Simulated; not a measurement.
# Fe2V4O8, PBE +U: a self-consistent calculation at fixed positions

Program: an electronic-structure code (development build), plane waves with its own PAW datasets. The cell matches entry 9012329 of the Crystallography Open Database, at 1.022 times its volume per atom.

## Input

Lengths are in Å, energies in eV and positions fractional. Keys for the starting density, mixing and convergence are left out.

```yaml
crystal:
  lattice:
    - [0.0, 4.25703147, 4.25703147]
    - [4.25703147, 0.0, 4.25703147]
    - [4.25703147, 4.25703147, 0.0]
  atoms:
    - { symbol: Fe, position: [0.0, 0.0, 0.0], spin: 4.0 }
    - { symbol: Fe, position: [0.25, 0.25, 0.25], spin: 4.0 }
    - { symbol: V, position: [0.625, 0.625, 0.625], spin: 2.0 }
    - { symbol: V, position: [0.125, 0.625, 0.625], spin: 2.0 }
    - { symbol: V, position: [0.625, 0.625, 0.125], spin: 2.0 }
    - { symbol: V, position: [0.625, 0.125, 0.625], spin: 2.0 }
    - { symbol: O, position: [0.386, 0.386, 0.386] }
    - { symbol: O, position: [0.408, 0.864, 0.864] }
    - { symbol: O, position: [0.386, 0.386, 0.842] }
    - { symbol: O, position: [0.864, 0.408, 0.864] }
    - { symbol: O, position: [0.842, 0.386, 0.386] }
    - { symbol: O, position: [0.864, 0.864, 0.864] }
    - { symbol: O, position: [0.386, 0.842, 0.386] }
    - { symbol: O, position: [0.864, 0.864, 0.408] }
kpoints:
  mp_grid: { grid: [4, 4, 4], shift: [0.0, 0.0, 0.0] }
magnetization:
  spin_polarized: true
scf:
  occupations: { method: cold, width: 0.0128 }
  lower_state_search: full
hamiltonian:
  pseudopotentials: { kind: paw }
  xc: pbe
  hubbard:
    projectors: all-electron-ortho-atomic
    sites:
      - { species: Fe, l: d, u_eff: 4.33 }
      - { species: V, l: d, u_eff: 1.62 }
basis:
  ecutwfc: 420
```

## Result

- Free energy: -25149.8680 eV per cell, -1796.4191 eV per atom (its zero depends on the PAW datasets)
- Energy extrapolated to zero smearing: -25149.8680 eV per cell
- Valence electrons: 132
- k-points at the start of the run: 36 (the crystal's symmetry wasn't imposed)
- Spin: collinear
- Total spin moment of the cell: about 4.0 μB

Electrons near each atom are the smooth valence density's integral over a sphere (radii in Å: Fe 1.40, V 1.40, O 0.95). The spheres may overlap, only waves up to 11 Å⁻¹ are summed, and the values aren't ionic charges. The spin moments are the program's own, from other spheres that don't overlap.

| Atom | Electrons | Spin moment, μB |
|---|---|---|
| Fe 1 | 15.56 | 3.29 |
| Fe 2 | 15.56 | 3.29 |
| V 3 | 12.68 | -1.49 |
| V 4 | 12.69 | 1.50 |
| V 5 | 12.69 | -1.49 |
| V 6 | 12.68 | -1.48 |
| O 7 | 5.76 | 0.02 |
| O 8 | 5.76 | 0.05 |
| O 9 | 5.76 | 0.03 |
| O 10 | 5.76 | 0.02 |
| O 11 | 5.76 | 0.05 |
| O 12 | 5.76 | 0.02 |
| O 13 | 5.76 | 0.02 |
| O 14 | 5.76 | 0.03 |

Long-wave Fourier components of the smooth valence density, as its integral over the cell times exp(-iG·r), in electrons:

| h k l | d, Å | Re | Im |
|---|---|---|---|
| 0 0 1 | 4.916 | -4.52 | 4.52 |
| 0 1 0 | 4.916 | -4.50 | 4.50 |
| 1 0 0 | 4.916 | -4.49 | 4.49 |
| 1 1 1 | 4.916 | -4.50 | -4.50 |
| 0 1 1 | 4.257 | 0.00 | -0.07 |
| 1 0 1 | 4.257 | 0.00 | 0.05 |
| 1 1 0 | 4.257 | 0.00 | 0.06 |
| 0 1 -1 | 3.010 | 23.3 | 0.00 |
| 1 0 -1 | 3.010 | 23.4 | 0.00 |
| 1 1 2 | 3.010 | 23.4 | 0.00 |
| 1 2 1 | 3.010 | 23.4 | 0.00 |
| 1 -1 0 | 3.010 | 23.5 | 0.00 |
| 2 1 1 | 3.010 | 23.3 | 0.00 |
| 0 1 2 | 2.567 | 20.1 | 20.1 |

This state isn't known to be the ground state.
